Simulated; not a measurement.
# O4K2F2S2, PBE: a self-consistent calculation at fixed positions

Program: an electronic-structure code (development build), plane waves with its own PAW datasets. The cell is strained, with displaced atoms. It was generated, and needn't be a real material.

## Input

Lengths are in Å, energies in eV and positions fractional. Keys for the starting density, mixing and convergence are left out.

```yaml
crystal:
  lattice:
    - [6.919575, -0.010683, 0.002602]
    - [-0.008689, 5.636963, -0.00907]
    - [-1.408208, -0.00493, 4.418082]
  atoms:
    - { symbol: O, position: [0.664621, 0.029303, 0.338121] }
    - { symbol: O, position: [0.315109, 0.564606, 0.702318] }
    - { symbol: O, position: [0.31763, 0.941735, 0.646707] }
    - { symbol: O, position: [0.709639, 0.463407, 0.316887] }
    - { symbol: K, position: [0.278398, 0.255169, 0.147012] }
    - { symbol: K, position: [0.722967, 0.744829, 0.87057] }
    - { symbol: F, position: [0.860645, 0.233777, 0.787952] }
    - { symbol: F, position: [0.122662, 0.726946, 0.236205] }
    - { symbol: S, position: [0.835518, 0.271905, 0.415582] }
    - { symbol: S, position: [0.180541, 0.743145, 0.59295] }
kpoints:
  mp_grid: { grid: [3, 3, 4], shift: [0.5, 0.5, 0.0] }
magnetization:
  spin_polarized: false
scf:
  occupations: { method: fermi_dirac }
  lower_state_search: "off"
hamiltonian:
  pseudopotentials: { kind: paw }
  xc: pbe
basis:
  ecutwfc: 420
```

## Result

- Free energy: -8765.6219 eV per cell, -876.5622 eV per atom (its zero depends on the PAW datasets)
- Energy extrapolated to zero smearing: -8765.6219 eV per cell
- Valence electrons: 68
- k-points at the start of the run: 19
- Spin: not polarised

Electrons near each atom are the smooth valence density's integral over a sphere (radii in Å: O 0.95, K 1.40, F 0.96, S 1.32). The spheres may overlap, only waves up to 11 Å⁻¹ are summed, and the values aren't ionic charges.

| Atom | Electrons |
|---|---|
| O 1 | 5.58 |
| O 2 | 6.11 |
| O 3 | 5.99 |
| O 4 | 6.03 |
| K 5 | 7.82 |
| K 6 | 7.84 |
| F 7 | 6.75 |
| F 8 | 6.85 |
| S 9 | 7.57 |
| S 10 | 9.37 |

Long-wave Fourier components of the smooth valence density, as its integral over the cell times exp(-iG·r), in electrons:

| h k l | d, Å | Re | Im |
|---|---|---|---|
| 1 0 0 | 6.593 | 1.81 | 0.27 |
| 0 1 0 | 5.637 | -1.21 | 1.98 |
| 0 0 1 | 4.419 | -5.73 | -0.39 |
| 1 0 -1 | 4.327 | -1.15 | 2.00 |
| 1 -1 0 | 4.293 | -10.2 | 0.92 |
| 1 1 0 | 4.276 | 6.10 | -0.18 |
| 0 1 -1 | 3.483 | 3.77 | -2.18 |
| 0 1 1 | 3.472 | -7.36 | 0.06 |
| 1 1 -1 | 3.434 | -19.0 | -3.22 |
| 1 -1 -1 | 3.432 | 24.6 | 1.39 |
| 2 0 0 | 3.297 | -26.7 | 0.84 |
| 1 0 1 | 3.244 | 2.76 | 0.44 |
| 2 0 -1 | 3.138 | 18.4 | 1.36 |
| 2 -1 0 | 2.851 | -11.5 | -0.20 |

This state isn't known to be the ground state.
